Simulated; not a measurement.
# N5Zn5Li5, r2SCAN: a self-consistent calculation at fixed positions

Program: an electronic-structure code (development build), plane waves with its own PAW datasets. The cell is a slab in vacuum. It was generated, and needn't be a real material.

## Input

Lengths are in Å, energies in eV and positions fractional. Keys for the starting density, mixing and convergence are left out.

```yaml
crystal:
  lattice:
    - [3.531679, 0.0, 0.0]
    - [-1.756171, 3.043999, 0.0]
    - [0.0, 0.0, 30.71277093]
  atoms:
    - { symbol: "N", position: [0.052781, 0.969751, 0.27675784] }
    - { symbol: "N", position: [0.374656, 0.61549, 0.37019057] }
    - { symbol: "N", position: [0.702734, 0.273286, 0.46584808] }
    - { symbol: "N", position: [0.031426, 0.956686, 0.55773154] }
    - { symbol: "N", position: [0.36344, 0.594968, 0.64883717] }
    - { symbol: Zn, position: [0.052579, 0.960536, 0.34724968] }
    - { symbol: Zn, position: [0.407618, 0.632162, 0.44032987] }
    - { symbol: Zn, position: [0.684855, 0.273606, 0.53561885] }
    - { symbol: Zn, position: [0.045208, 0.937522, 0.63031466] }
    - { symbol: Zn, position: [0.359427, 0.618339, 0.72324217] }
    - { symbol: Li, position: [0.391344, 0.638591, 0.30305148] }
    - { symbol: Li, position: [0.718431, 0.28819, 0.39341445] }
    - { symbol: Li, position: [0.048365, 0.915531, 0.48916789] }
    - { symbol: Li, position: [0.368062, 0.616544, 0.58343442] }
    - { symbol: Li, position: [0.697033, 0.264772, 0.6765234] }
kpoints:
  mp_grid: { grid: [6, 6, 1], shift: [0.0, 0.0, 0.0] }
magnetization:
  spin_polarized: false
scf:
  occupations: { method: cold, width: 0.037 }
  lower_state_search: "off"
hamiltonian:
  pseudopotentials: { kind: paw }
  xc: r2scan
efield:
  axis: 3
  dipole_correction: true
  amplitude: 0.06
basis:
  ecutwfc: 500
```

## Result

- Free energy: -19577.0915 eV per cell, -1305.1394 eV per atom (its zero depends on the PAW datasets)
- Energy extrapolated to zero smearing: -19577.0913 eV per cell
- Valence electrons: 100
- k-points at the start of the run: 20
- Spin: not polarised

Electrons near each atom are the smooth valence density's integral over a sphere (radii in Å: N 1.02, Zn 1.40, Li 1.40). The spheres may overlap, only waves up to 11 Å⁻¹ are summed, and the values aren't ionic charges.

| Atom | Electrons |
|---|---|
| N 1 | 4.32 |
| N 2 | 4.81 |
| N 3 | 4.79 |
| N 4 | 4.80 |
| N 5 | 4.82 |
| Zn 6 | 11.58 |
| Zn 7 | 11.50 |
| Zn 8 | 11.57 |
| Zn 9 | 11.59 |
| Zn 10 | 10.96 |
| Li 11 | 3.22 |
| Li 12 | 3.44 |
| Li 13 | 3.52 |
| Li 14 | 3.56 |
| Li 15 | 3.25 |

Long-wave Fourier components of the smooth valence density, as its integral over the cell times exp(-iG·r), in electrons:

| h k l | d, Å | Re | Im |
|---|---|---|---|
| 0 0 1 | 30.713 | -66.7 | 4.44 |
| 0 0 2 | 15.356 | 6.05 | -0.91 |
| 0 0 3 | 10.238 | 19.6 | -4.14 |
| 0 0 4 | 7.678 | -5.62 | 1.38 |
| 0 0 5 | 6.143 | -7.80 | 4.49 |
| 0 0 6 | 5.119 | 3.48 | -2.77 |
| 0 0 7 | 4.388 | 0.96 | -4.20 |
| 0 0 8 | 3.839 | 1.59 | 3.85 |
| 0 0 9 | 3.413 | 5.43 | 6.18 |
| 0 0 10 | 3.071 | -25.7 | -13.4 |
| 1 0 0 | 3.059 | -0.75 | -11.7 |
| 1 -1 0 | 3.051 | 8.81 | 5.39 |
| 1 0 1 | 3.044 | 3.12 | -3.69 |
| 1 0 -1 | 3.044 | -0.54 | 7.31 |

This state isn't known to be the ground state.
